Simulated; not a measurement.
# CsAs4O6I, r2SCAN: a self-consistent calculation at fixed positions

Program: an electronic-structure code (development build), plane waves with its own PAW datasets. The cell is a known structure type with other elements put in, then strained and with its atoms displaced. It was generated, and needn't be a real material.

## Input

Lengths are in Å, energies in eV and positions fractional. Keys for the starting density, mixing and convergence are left out.

```yaml
crystal:
  lattice:
    - [5.372808, -0.15268, -0.053948]
    - [-2.818629, 4.798561, 0.160299]
    - [-0.091898, 0.262245, 9.496536]
  atoms:
    - { symbol: Cs, position: [0.996135, 0.000141, 0.488232] }
    - { symbol: As, position: [0.33613, 0.643019, 0.19785] }
    - { symbol: As, position: [0.680327, 0.35204, 0.208109] }
    - { symbol: As, position: [0.321678, 0.670899, 0.78848] }
    - { symbol: As, position: [0.687866, 0.341903, 0.801582] }
    - { symbol: O, position: [0.517225, 0.002864, 0.314671] }
    - { symbol: O, position: [0.507611, 0.507849, 0.326306] }
    - { symbol: O, position: [0.991884, 0.509942, 0.316009] }
    - { symbol: O, position: [0.989995, 0.481469, 0.687365] }
    - { symbol: O, position: [0.523307, 0.526773, 0.694933] }
    - { symbol: O, position: [0.497176, 0.001724, 0.679249] }
    - { symbol: I, position: [0.990044, 0.020516, 0.007388] }
kpoints:
  mp_grid: { grid: [4, 4, 2], shift: [0.5, 0.0, 0.0] }
magnetization:
  spin_polarized: false
scf:
  occupations: { method: fermi_dirac }
  lower_state_search: "off"
hamiltonian:
  pseudopotentials: { kind: paw }
  xc: r2scan
basis:
  ecutwfc: 500
```

## Result

- Free energy: -36082.9924 eV per cell, -3006.9160 eV per atom (its zero depends on the PAW datasets)
- Energy extrapolated to zero smearing: -36082.9924 eV per cell
- Valence electrons: 122
- k-points at the start of the run: 16
- Spin: not polarised

Electrons near each atom are the smooth valence density's integral over a sphere (radii in Å: Cs 1.40, As 1.40, O 0.95, I 1.40). The spheres may overlap, only waves up to 11 Å⁻¹ are summed, and the values aren't ionic charges.

| Atom | Electrons |
|---|---|
| Cs 1 | 6.70 |
| As 2 | 14.20 |
| As 3 | 14.70 |
| As 4 | 14.78 |
| As 5 | 14.57 |
| O 6 | 5.62 |
| O 7 | 5.66 |
| O 8 | 5.75 |
| O 9 | 5.83 |
| O 10 | 5.67 |
| O 11 | 5.67 |
| I 12 | 15.10 |

Long-wave Fourier components of the smooth valence density, as its integral over the cell times exp(-iG·r), in electrons:

| h k l | d, Å | Re | Im |
|---|---|---|---|
| 0 0 1 | 9.484 | 10.1 | -0.99 |
| 1 -1 0 | 4.778 | -16.0 | 3.39 |
| 0 0 2 | 4.742 | -43.3 | -0.07 |
| 0 1 0 | 4.711 | -19.0 | -0.75 |
| 1 0 0 | 4.555 | -13.2 | 3.97 |
| 1 -1 -1 | 4.344 | 5.10 | 6.77 |
| 0 1 1 | 4.315 | 2.97 | -1.17 |
| 1 -1 1 | 4.195 | 5.21 | -2.01 |
| 0 1 -1 | 4.130 | 4.84 | -2.92 |
| 1 0 1 | 4.125 | 6.99 | 0.55 |
| 1 0 -1 | 4.087 | 5.32 | 0.12 |
| 1 -1 -2 | 3.441 | 35.9 | 2.98 |
| 0 1 2 | 3.438 | 42.7 | -2.72 |
| 1 0 2 | 3.305 | 33.4 | -0.98 |

This state isn't known to be the ground state.
